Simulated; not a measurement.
# S4Cs2Fe2, r2SCAN: a self-consistent calculation at fixed positions

Program: an electronic-structure code (development build), plane waves with its own PAW datasets. The cell matches entry 1534325 of the Crystallography Open Database, at 0.991 times its volume per atom.

## Input

Lengths are in Å, energies in eV and positions fractional. Keys for the starting density, mixing and convergence are left out.

```yaml
crystal:
  lattice:
    - [0.0, 0.0, 5.404354]
    - [7.109418, 0.0, 0.0]
    - [3.554709, 5.942795, -2.702177]
  atoms:
    - { symbol: S, position: [0.0, 0.244, 0.0] }
    - { symbol: S, position: [0.0, 0.756, 0.0] }
    - { symbol: Cs, position: [0.329, 0.671, 0.658] }
    - { symbol: Cs, position: [0.671, 0.329, 0.342] }
    - { symbol: Fe, position: [0.242, 0.0, 0.0] }
    - { symbol: Fe, position: [0.758, 0.0, 0.0] }
    - { symbol: S, position: [0.651, 0.849, 0.302] }
    - { symbol: S, position: [0.349, 0.151, 0.698] }
kpoints:
  mp_grid: { grid: [4, 3, 3], shift: [0.5, 0.0, 0.5] }
magnetization:
  spin_polarized: false
scf:
  occupations: { method: fermi_dirac }
  lower_state_search: "off"
hamiltonian:
  pseudopotentials: { kind: paw }
  xc: r2scan
basis:
  ecutwfc: 500
```

## Result

- Free energy: -23972.6378 eV per cell, -2996.5797 eV per atom (its zero depends on the PAW datasets)
- Energy extrapolated to zero smearing: -23972.4935 eV per cell
- Valence electrons: 74
- k-points at the start of the run: 12
- Spin: not polarised

Electrons near each atom are the smooth valence density's integral over a sphere (radii in Å: S 1.32, Cs 1.40, Fe 1.40). The spheres may overlap, only waves up to 11 Å⁻¹ are summed, and the values aren't ionic charges.

| Atom | Electrons |
|---|---|
| S 1 | 5.39 |
| S 2 | 5.39 |
| Cs 3 | 6.69 |
| Cs 4 | 6.69 |
| Fe 5 | 16.06 |
| Fe 6 | 16.06 |
| S 7 | 5.34 |
| S 8 | 5.34 |

Long-wave Fourier components of the smooth valence density, as its integral over the cell times exp(-iG·r), in electrons:

| h k l | d, Å | Re | Im |
|---|---|---|---|
| 0 1 0 | 6.101 | 29.0 | 0.00 |
| 0 1 1 | 6.101 | 29.0 | 0.00 |
| 0 0 1 | 5.943 | 28.5 | 0.00 |
| 1 0 0 | 4.920 | -0.33 | 0.00 |
| 1 0 -1 | 4.920 | -0.33 | 0.00 |
| 1 1 0 | 4.302 | 3.55 | 0.00 |
| 1 -1 -1 | 4.302 | 3.55 | 0.00 |
| 0 2 1 | 3.555 | 32.6 | 0.00 |
| 1 1 1 | 3.485 | -0.61 | 0.00 |
| 1 1 -1 | 3.485 | -0.61 | 0.00 |
| 1 -1 0 | 3.485 | -0.61 | 0.00 |
| 1 -1 -2 | 3.485 | -0.61 | 0.00 |
| 0 1 2 | 3.461 | 26.1 | 0.00 |
| 0 1 -1 | 3.461 | 26.1 | 0.00 |

This state isn't known to be the ground state.
